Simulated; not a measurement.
# PbAuDy, PBE +U: a self-consistent calculation at fixed positions

Program: an electronic-structure code (development build), plane waves with its own PAW datasets. The cell is a crystal's, with a point defect. It was generated, and needn't be a real material.

## Input

Lengths are in Å, energies in eV and positions fractional. Keys for the starting density, mixing and convergence are left out.

```yaml
crystal:
  lattice:
    - [0.015779, 3.486584, 3.529713]
    - [3.423633, 0.065683, 3.47981]
    - [3.436004, 3.449051, 0.053312]
  atoms:
    - { symbol: Pb, position: [0.949325, 0.035154, 0.010062] }
    - { symbol: Au, position: [0.562991, 0.493689, 0.480857] }
    - { symbol: Dy, position: [0.25391, 0.232738, 0.244513], spin: 5.0 }
kpoints:
  mp_grid: { grid: [5, 5, 5], shift: [0.5, 0.0, 0.0] }
magnetization:
  spin_polarized: true
scf:
  occupations: { method: fermi_dirac }
hamiltonian:
  pseudopotentials: { kind: paw }
  xc: pbe
  hubbard: { projectors: atomic, sites: [{ species: Dy, l: f, u_eff: 3.09 }] }
basis:
  ecutwfc: 420
```

## Result

- Free energy: -35660.8710 eV per cell, -11886.9570 eV per atom (its zero depends on the PAW datasets)
- Energy extrapolated to zero smearing: -35660.8154 eV per cell
- Valence electrons: 53
- k-points at the start of the run: 63
- Spin: collinear
- Total spin moment of the cell: about 5.0 μB

Electrons near each atom are the smooth valence density's integral over a sphere (radii in Å: Pb 1.40, Au 1.40, Dy 1.40). The spheres may overlap, only waves up to 11 Å⁻¹ are summed, and the values aren't ionic charges. The spin moments are the program's own, from other spheres that don't overlap.

| Atom | Electrons | Spin moment, μB |
|---|---|---|
| Pb 1 | 12.18 | 0.01 |
| Au 2 | 17.85 | 0.01 |
| Dy 3 | 17.91 | 4.84 |

Eigenvalues of the Hubbard occupation matrices (spin up; spin down):

- Dy 3 4f: 1.00 1.00 1.00 1.00 1.00 1.00 1.00; 0.01 0.01 0.01 0.01 0.21 0.99 1.00

Long-wave Fourier components of the smooth valence density, as the integral over the cell of the density times exp(-iG·r), in electrons:

| h k l | d, Å | Re | Im |
|---|---|---|---|
| 1 1 1 | 4.029 | -6.14 | 18.5 |
| 1 0 0 | 4.004 | -4.52 | -6.27 |
| 0 0 1 | 3.948 | -4.14 | -17.0 |
| 0 1 0 | 3.928 | -3.34 | -17.2 |
| 1 1 0 | 3.477 | 7.11 | -4.93 |
| 1 0 1 | 3.434 | 7.06 | -1.55 |
| 0 1 1 | 3.422 | 7.43 | -2.27 |
| 2 1 1 | 2.480 | 23.9 | -2.62 |
| 1 2 1 | 2.440 | 25.3 | -0.52 |
| 1 0 -1 | 2.438 | 24.1 | -3.11 |
| 1 1 2 | 2.434 | 25.6 | 0.37 |
| 1 -1 0 | 2.414 | 23.7 | -2.36 |
| 0 1 -1 | 2.408 | 25.3 | -0.87 |
| 2 2 1 | 2.111 | 0.09 | -4.02 |

This state isn't known to be the ground state. An open f shell has many self-consistent states, and a run often ends in a higher one.
